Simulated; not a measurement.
# F11Hf2VNa, PBE: a self-consistent calculation at fixed positions

Program: an electronic-structure code (development build), plane waves with its own PAW datasets. The cell matches entry 1532199 of the Crystallography Open Database, at 1.007 times its volume per atom.

## Input

Lengths are in Å, energies in eV and positions fractional. Keys for the starting density, mixing and convergence are left out.

```yaml
crystal:
  lattice:
    - [4.563408, 3.387597, 0.0]
    - [4.563408, -3.387597, 0.0]
    - [3.411525, 0.0, -6.963786]
  atoms:
    - { symbol: F, position: [0.26589, 0.26589, 0.89111] }
    - { symbol: F, position: [0.73411, 0.73411, 0.10889] }
    - { symbol: Hf, position: [0.50282, 0.50282, 0.7662] }
    - { symbol: Hf, position: [0.49718, 0.49718, 0.2338] }
    - { symbol: V, position: [0.0, 0.0, 0.5] }
    - { symbol: F, position: [0.5, 0.5, 0.5] }
    - { symbol: F, position: [0.22143, 0.80249, 0.69197] }
    - { symbol: F, position: [0.19751, 0.77857, 0.30803] }
    - { symbol: F, position: [0.77857, 0.19751, 0.30803] }
    - { symbol: F, position: [0.80249, 0.22143, 0.69197] }
    - { symbol: F, position: [0.33117, 0.66883, 0.0] }
    - { symbol: F, position: [0.66883, 0.33117, 0.0] }
    - { symbol: Na, position: [0.0, 0.0, 0.0] }
    - { symbol: F, position: [0.25288, 0.25288, 0.35132] }
    - { symbol: F, position: [0.74712, 0.74712, 0.64868] }
kpoints:
  mp_grid: { grid: [4, 4, 3], shift: [0.5, 0.5, 0.0] }
magnetization:
  spin_polarized: false
scf:
  occupations: { method: fermi_dirac }
  lower_state_search: "off"
hamiltonian:
  pseudopotentials: { kind: paw }
  xc: pbe
basis:
  ecutwfc: 420
```

## Result

- Free energy: -44752.3349 eV per cell, -2983.4890 eV per atom (its zero depends on the PAW datasets)
- Energy extrapolated to zero smearing: -44752.1358 eV per cell
- Valence electrons: 151
- k-points at the start of the run: 16
- Spin: not polarised

Electrons near each atom are the smooth valence density's integral over a sphere (radii in Å: F 0.96, Hf 1.40, V 1.40, Na 1.40). The spheres may overlap, only waves up to 11 Å⁻¹ are summed, and the values aren't ionic charges.

| Atom | Electrons |
|---|---|
| F 1 | 6.76 |
| F 2 | 6.76 |
| Hf 3 | 24.44 |
| Hf 4 | 24.44 |
| V 5 | 12.14 |
| F 6 | 6.79 |
| F 7 | 6.75 |
| F 8 | 6.75 |
| F 9 | 6.75 |
| F 10 | 6.75 |
| F 11 | 6.78 |
| F 12 | 6.78 |
| Na 13 | 8.40 |
| F 14 | 6.76 |
| F 15 | 6.76 |

Long-wave Fourier components of the smooth valence density, as its integral over the cell times exp(-iG·r), in electrons:

| h k l | d, Å | Re | Im |
|---|---|---|---|
| 0 0 1 | 6.964 | 1.01 | 0.00 |
| 0 1 0 | 5.222 | -33.1 | 0.00 |
| 1 0 0 | 5.222 | -33.1 | 0.00 |
| 0 1 1 | 4.887 | -12.7 | 0.00 |
| 1 0 1 | 4.887 | -12.7 | 0.00 |
| 1 1 1 | 4.502 | 0.61 | 0.00 |
| 1 1 0 | 4.098 | 76.0 | 0.00 |
| 0 1 -1 | 3.709 | -6.64 | 0.00 |
| 1 0 -1 | 3.709 | -6.64 | 0.00 |
| 1 1 2 | 3.527 | -24.2 | 0.00 |
| 0 0 2 | 3.482 | -21.6 | 0.00 |
| 1 -1 0 | 3.388 | 55.6 | 0.00 |
| 0 1 2 | 3.365 | 58.1 | 0.00 |
| 1 0 2 | 3.365 | 58.1 | 0.00 |

This state isn't known to be the ground state.
